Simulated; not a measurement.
# Cr4F12, BLYP +U: a self-consistent calculation at fixed positions

Program: an electronic-structure code (development build), plane waves with its own PAW datasets. The cell matches entry 2102658 of the Crystallography Open Database, at 1.003 times its volume per atom.

## Input

Lengths are in Å, energies in eV and positions fractional. Keys for the starting density, mixing and convergence are left out.

```yaml
crystal:
  lattice:
    - [2.32174504, -1.34046712, 8.79135553]
    - [-2.32174504, 1.34045711, 4.39567777]
    - [2.32174504, 4.02138135, 0.0]
  atoms:
    - { symbol: Cr, position: [0.0, 0.0, 0.0] }
    - { symbol: Cr, position: [0.5, 0.0, 0.5] }
    - { symbol: Cr, position: [0.0, 0.5, 0.5] }
    - { symbol: Cr, position: [0.5, 0.5, 0.0] }
    - { symbol: F, position: [0.08, 0.59, 0.83] }
    - { symbol: F, position: [0.58, 0.59, 0.33] }
    - { symbol: F, position: [0.42, 0.91, 0.83] }
    - { symbol: F, position: [0.92, 0.91, 0.33] }
    - { symbol: F, position: [0.25, 0.25, 0.34] }
    - { symbol: F, position: [0.75, 0.25, 0.84] }
    - { symbol: F, position: [0.42, 0.41, 0.67] }
    - { symbol: F, position: [0.92, 0.41, 0.17] }
    - { symbol: F, position: [0.08, 0.09, 0.67] }
    - { symbol: F, position: [0.58, 0.09, 0.17] }
    - { symbol: F, position: [0.25, 0.75, 0.16] }
    - { symbol: F, position: [0.75, 0.75, 0.66] }
kpoints:
  mp_grid: { grid: [3, 5, 4], shift: [0.5, 0.0, 0.0] }
magnetization:
  spin_polarized: true
scf:
  occupations: { method: gaussian, width: 0.0278 }
hamiltonian:
  pseudopotentials: { kind: paw }
  xc: blyp
  hubbard:
    projectors: all-electron-ortho-atomic
    sites: [{ species: Cr, l: d, u: 7.5, j: 0.45 }]
basis:
  ecutwfc: 420
```

## Result

- Free energy: -23264.7343 eV per cell, -1454.0459 eV per atom (its zero depends on the PAW datasets)
- Energy extrapolated to zero smearing: -23264.7343 eV per cell
- Valence electrons: 140
- k-points at the start of the run: 24
- Spin: collinear
- Total spin moment of the cell: about 11.9 μB

Electrons near each atom are the smooth valence density's integral over a sphere (radii in Å: Cr 1.40, F 0.96). The spheres may overlap, only waves up to 11 Å⁻¹ are summed, and the values aren't ionic charges. The spin moments are the program's own, from other spheres that don't overlap.

| Atom | Electrons | Spin moment, μB |
|---|---|---|
| Cr 1 | 14.41 | 2.39 |
| Cr 2 | 14.41 | 2.39 |
| Cr 3 | 14.41 | 2.39 |
| Cr 4 | 14.41 | 2.39 |
| F 5 | 6.82 | 0.02 |
| F 6 | 6.82 | 0.02 |
| F 7 | 6.82 | 0.02 |
| F 8 | 6.82 | 0.02 |
| F 9 | 6.82 | 0.02 |
| F 10 | 6.82 | 0.02 |
| F 11 | 6.82 | 0.02 |
| F 12 | 6.82 | 0.02 |
| F 13 | 6.82 | 0.02 |
| F 14 | 6.82 | 0.02 |
| F 15 | 6.82 | 0.02 |
| F 16 | 6.82 | 0.02 |

Long-wave Fourier components of the smooth valence density, as its integral over the cell times exp(-iG·r), in electrons:

| h k l | d, Å | Re | Im |
|---|---|---|---|
| 2 0 0 | 3.433 | 40.9 | 0.00 |
| 1 1 1 | 3.433 | 40.9 | 0.00 |
| 1 1 -1 | 3.433 | 40.9 | 0.00 |
| 3 1 1 | 2.550 | 31.3 | 0.00 |
| 3 1 -1 | 2.550 | 31.3 | 0.00 |
| 2 2 0 | 2.550 | 31.3 | 0.00 |
| 0 0 2 | 2.322 | 2.78 | 0.00 |
| 1 -1 1 | 2.322 | 2.78 | 0.00 |
| 1 -1 -1 | 2.322 | 2.78 | 0.00 |
| 4 2 0 | 2.198 | -23.9 | 0.00 |
| 3 0 1 | 2.053 | 42.8 | 0.00 |
| 3 0 -1 | 2.053 | -42.8 | 0.00 |
| 2 1 2 | 2.053 | -42.8 | 0.00 |
| 2 1 -2 | 2.053 | 42.8 | 0.00 |

This state isn't known to be the ground state.
